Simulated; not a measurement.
# O8Br2S2, a composed functional: a self-consistent calculation at fixed positions

Program: an electronic-structure code (development build), plane waves with its own PAW datasets. The cell is a known structure type with other elements put in, then strained and with its atoms displaced. It was generated, and needn't be a real material.

## Input

Lengths are in Å, energies in eV and positions fractional. Keys for the starting density, mixing and convergence are left out.

```yaml
crystal:
  lattice:
    - [4.769627, -0.031891, -0.069778]
    - [-0.032131, 4.85991, -0.048053]
    - [-0.095968, -0.065596, 6.798611]
  atoms:
    - { symbol: O, position: [0.718008, 0.03939, 0.003727] }
    - { symbol: O, position: [0.334773, 0.567191, 0.504888] }
    - { symbol: O, position: [0.364596, 0.683535, 0.998481] }
    - { symbol: O, position: [0.635839, 0.195822, 0.508382] }
    - { symbol: O, position: [0.796376, 0.644835, 0.200929] }
    - { symbol: O, position: [0.824314, 0.656528, 0.811603] }
    - { symbol: O, position: [0.194183, 0.133331, 0.689793] }
    - { symbol: O, position: [0.187628, 0.166847, 0.326514] }
    - { symbol: Br, position: [0.166735, 0.251054, 0.002006] }
    - { symbol: Br, position: [0.819048, 0.744404, 0.503385] }
    - { symbol: S, position: [0.689761, 0.726799, 0.001382] }
    - { symbol: S, position: [0.348894, 0.255113, 0.505895] }
kpoints:
  mp_grid: { grid: [4, 4, 3], shift: [0.0, 0.5, 0.0] }
magnetization:
  spin_polarized: false
scf:
  occupations: { method: fermi_dirac }
  lower_state_search: "off"
hamiltonian:
  pseudopotentials: { kind: paw }
  xc: { exchange: { rpbe: 0.73, slater: 0.27 }, correlation: lyp }
basis:
  ecutwfc: 420
```

## Result

- Free energy: -11785.0754 eV per cell, -982.0896 eV per atom (its zero depends on the PAW datasets)
- Energy extrapolated to zero smearing: -11784.9650 eV per cell
- Valence electrons: 74
- k-points at the start of the run: 24
- Spin: not polarised

Electrons near each atom are the smooth valence density's integral over a sphere (radii in Å: O 0.95, Br 1.40, S 1.32). The spheres may overlap, only waves up to 11 Å⁻¹ are summed, and the values aren't ionic charges.

| Atom | Electrons |
|---|---|
| O 1 | 5.80 |
| O 2 | 5.79 |
| O 3 | 5.72 |
| O 4 | 5.99 |
| O 5 | 5.86 |
| O 6 | 5.86 |
| O 7 | 5.71 |
| O 8 | 5.88 |
| Br 9 | 5.74 |
| Br 10 | 5.81 |
| S 11 | 9.35 |
| S 12 | 9.86 |

Long-wave Fourier components of the smooth valence density, as its integral over the cell times exp(-iG·r), in electrons:

| h k l | d, Å | Re | Im |
|---|---|---|---|
| 0 0 1 | 6.795 | -0.89 | 0.66 |
| 0 1 0 | 4.859 | -0.94 | 0.70 |
| 1 0 0 | 4.768 | -2.41 | 1.22 |
| 0 1 -1 | 3.990 | 1.55 | 9.88 |
| 1 0 -1 | 3.957 | 1.52 | 7.19 |
| 0 1 1 | 3.916 | 0.78 | 12.0 |
| 1 0 1 | 3.851 | 3.01 | 7.77 |
| 1 -1 0 | 3.427 | 16.7 | 0.45 |
| 0 0 2 | 3.398 | 17.5 | -0.18 |
| 1 1 0 | 3.380 | -13.4 | -0.06 |
| 1 1 -1 | 3.069 | -1.70 | -6.52 |
| 1 -1 -1 | 3.068 | -3.19 | 8.73 |
| 1 -1 1 | 3.051 | -0.71 | 7.35 |
| 1 1 1 | 2.986 | -3.21 | -5.19 |

This state isn't known to be the ground state.
